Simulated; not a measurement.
# ReTmO6Ba2, PBE: a self-consistent calculation at fixed positions

Program: an electronic-structure code (development build), plane waves with its own PAW datasets. The cell is strained, with displaced atoms. It was generated, and needn't be a real material.

## Input

Lengths are in Å, energies in eV and positions fractional. Keys for the starting density, mixing and convergence are left out.

```yaml
crystal:
  lattice:
    - [-6.0e-05, 4.212898, 4.213636]
    - [4.209811, 0.002623, 4.210953]
    - [4.213281, 4.213685, -0.000847]
  atoms:
    - { symbol: Re, position: [0.019161, 0.999125, 0.998382] }
    - { symbol: Tm, position: [0.53994, 0.469506, 0.490902] }
    - { symbol: O, position: [0.812053, 0.267122, 0.162981] }
    - { symbol: O, position: [0.271008, 0.724457, 0.27686] }
    - { symbol: O, position: [0.292436, 0.766149, 0.709285] }
    - { symbol: O, position: [0.749255, 0.238485, 0.806859] }
    - { symbol: O, position: [0.194182, 0.288146, 0.762668] }
    - { symbol: O, position: [0.774406, 0.701823, 0.248402] }
    - { symbol: Ba, position: [0.278196, 0.229278, 0.265377] }
    - { symbol: Ba, position: [0.732691, 0.729937, 0.767169] }
kpoints:
  mp_grid: { grid: [4, 4, 4], shift: [0.0, 0.5, 0.0] }
magnetization:
  spin_polarized: false
scf:
  occupations: { method: fermi_dirac }
  lower_state_search: "off"
hamiltonian:
  pseudopotentials: { kind: paw }
  xc: pbe
basis:
  ecutwfc: 420
```

## Result

- Free energy: -39090.6432 eV per cell, -3909.0643 eV per atom (its zero depends on the PAW datasets)
- Energy extrapolated to zero smearing: -39090.4232 eV per cell
- Valence electrons: 94
- k-points at the start of the run: 32
- Spin: not polarised

Electrons near each atom are the smooth valence density's integral over a sphere (radii in Å: Re 1.40, Tm 1.40, O 0.95, Ba 1.40). The spheres may overlap, only waves up to 11 Å⁻¹ are summed, and the values aren't ionic charges.

| Atom | Electrons |
|---|---|
| Re 1 | 13.94 |
| Tm 2 | 21.51 |
| O 3 | 5.77 |
| O 4 | 5.64 |
| O 5 | 5.63 |
| O 6 | 5.70 |
| O 7 | 5.67 |
| O 8 | 5.67 |
| Ba 9 | 7.39 |
| Ba 10 | 7.40 |

Long-wave Fourier components of the smooth valence density, as its integral over the cell times exp(-iG·r), in electrons:

| h k l | d, Å | Re | Im |
|---|---|---|---|
| 0 0 1 | 4.866 | -4.89 | -0.65 |
| 1 0 0 | 4.864 | -6.61 | 3.52 |
| 1 1 1 | 4.864 | -5.35 | -1.35 |
| 0 1 0 | 4.860 | -11.0 | -3.60 |
| 1 1 0 | 4.213 | 27.6 | -8.59 |
| 1 0 1 | 4.212 | 28.5 | 1.61 |
| 0 1 1 | 4.212 | 27.8 | -0.18 |
| 1 0 -1 | 2.980 | 23.1 | 1.17 |
| 1 1 2 | 2.979 | 23.1 | 0.80 |
| 2 1 1 | 2.979 | 20.5 | -8.44 |
| 0 1 -1 | 2.978 | 20.8 | -4.62 |
| 1 2 1 | 2.977 | 21.6 | 2.28 |
| 1 -1 0 | 2.977 | 18.9 | -4.72 |
| 2 1 0 | 2.541 | -7.56 | 1.82 |

This state isn't known to be the ground state.
